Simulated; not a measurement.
# Bi2, PBE: a self-consistent calculation at fixed positions

Program: an electronic-structure code (development build), plane waves with its own PAW datasets. The cell matches entry 7123352 of the Crystallography Open Database, at 1.034 times its volume per atom.

## Input

Lengths are in Å, energies in eV and positions fractional. Keys for the starting density, mixing and convergence are left out.

```yaml
crystal:
  lattice:
    - [2.299694, 3.983187, 0.0]
    - [-2.299694, 3.983187, 0.0]
    - [-2.299694, 1.327726, 3.997912]
  atoms:
    - { symbol: Bi, position: [0.23391, 0.53218, 0.70173] }
    - { symbol: Bi, position: [0.76609, 0.46782, 0.29827] }
kpoints:
  mp_grid: { grid: [5, 5, 5], shift: [0.0, 0.0, 0.5] }
magnetization:
  spin_polarized: false
scf:
  occupations: { method: fermi_dirac }
  lower_state_search: "off"
hamiltonian:
  pseudopotentials: { kind: paw }
  xc: pbe
basis:
  ecutwfc: 420
```

## Result

- Free energy: -24793.1493 eV per cell, -12396.5747 eV per atom (its zero depends on the PAW datasets)
- Energy extrapolated to zero smearing: -24793.1462 eV per cell
- Valence electrons: 30
- k-points at the start of the run: 19
- Spin: not polarised

Electrons near each atom are the smooth valence density's integral over a sphere (radii in Å: Bi 1.40). The spheres may overlap, only waves up to 11 Å⁻¹ are summed, and the values aren't ionic charges.

| Atom | Electrons |
|---|---|
| Bi 1 | 12.79 |
| Bi 2 | 12.79 |

Long-wave Fourier components of the smooth valence density, as its integral over the cell times exp(-iG·r), in electrons:

| h k l | d, Å | Re | Im |
|---|---|---|---|
| 0 0 1 | 3.998 | -6.08 | 0.00 |
| 0 1 1 | 3.780 | 1.98 | 0.00 |
| 1 0 0 | 3.780 | 1.98 | 0.00 |
| 1 1 0 | 3.780 | 1.98 | 0.00 |
| 1 1 1 | 3.318 | -17.1 | 0.00 |
| 0 1 0 | 3.318 | -17.1 | 0.00 |
| 1 0 -1 | 3.318 | -17.1 | 0.00 |
| 0 1 2 | 2.396 | 10.9 | 0.00 |
| 1 0 1 | 2.396 | 10.9 | 0.00 |
| 1 1 -1 | 2.396 | 10.9 | 0.00 |
| 1 2 1 | 2.300 | 11.1 | 0.00 |
| 1 -1 -1 | 2.300 | 11.1 | 0.00 |
| 2 1 0 | 2.300 | 11.1 | 0.00 |
| 1 1 2 | 2.055 | 4.43 | 0.00 |

This state isn't known to be the ground state.
